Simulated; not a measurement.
# O2LiCr, HSE06: a self-consistent calculation at fixed positions

Program: an electronic-structure code (development build), plane waves with its own PAW datasets. The cell matches entry 1532839 of the Crystallography Open Database, at 1.031 times its volume per atom.

## Input

Lengths are in Å, energies in eV and positions fractional. Keys for the starting density, mixing and convergence are left out.

```yaml
crystal:
  lattice:
    - [2.930914, 0.0, 0.0]
    - [-1.465457, 2.538246, 0.0]
    - [0.0, -1.692161, 4.859973]
  atoms:
    - { symbol: O, position: [0.2416, 0.4832, 0.7248] }
    - { symbol: O, position: [0.7584, 0.5168, 0.2752] }
    - { symbol: Li, position: [0.0, 0.0, 0.0] }
    - { symbol: Cr, position: [0.5, 0.0, 0.5], spin: 3.0 }
kpoints:
  mp_grid: { grid: [4, 5, 2], shift: [0, 0, 0] }
magnetization:
  spin_polarized: true
scf:
  occupations: { method: fermi_dirac }
hamiltonian:
  pseudopotentials: { kind: paw }
  xc: hse06
basis:
  ecutwfc: 420
```

## Result

The hybrid ran on the mesh above. Its free energy and density were then corrected to a 7×7×4 mesh, by adding the change that a PBE run showed between the two meshes.

- Free energy: -4720.0769 eV per cell, -1180.0192 eV per atom (its zero depends on the PAW datasets)
- Valence electrons: 29
- Spin: collinear
- Total spin moment of the cell: about 3.0 μB

Electrons near each atom are the smooth valence density's integral over a sphere (radii in Å: O 0.95, Li 1.40, Cr 1.40). The spheres may overlap, only waves up to 11 Å⁻¹ are summed, and the values aren't ionic charges. The spin moments are the program's own, from other spheres that don't overlap.

| Atom | Electrons | Spin moment, μB |
|---|---|---|
| O 1 | 5.78 | 0.02 |
| O 2 | 5.78 | 0.02 |
| Li 3 | 3.19 | 0.00 |
| Cr 4 | 13.99 | 2.49 |

Long-wave Fourier components of the smooth valence density, as its integral over the cell times exp(-iG·r), in electrons:

| h k l | d, Å | Re | Im |
|---|---|---|---|
| 0 0 1 | 4.860 | -11.0 | 0.00 |
| 0 1 -1 | 2.501 | -6.03 | 0.00 |
| 1 0 0 | 2.501 | -6.03 | 0.00 |
| 1 -1 0 | 2.501 | -6.03 | 0.00 |
| 0 0 2 | 2.430 | 2.37 | 0.00 |
| 0 1 0 | 2.397 | 1.99 | 0.00 |
| 1 0 -1 | 2.397 | 1.99 | 0.00 |
| 1 -1 1 | 2.397 | 1.99 | 0.00 |
| 0 1 -2 | 2.083 | 14.7 | 0.00 |
| 1 0 1 | 2.083 | 14.7 | 0.00 |
| 1 -1 -1 | 2.083 | 14.7 | 0.00 |
| 0 1 1 | 1.915 | -3.38 | 0.00 |
| 1 0 -2 | 1.915 | -3.38 | 0.00 |
| 1 -1 2 | 1.915 | -3.38 | 0.00 |

This state isn't known to be the ground state. A hybrid can settle in a wrong state on a partly filled d or f shell, so these values are doubtful.
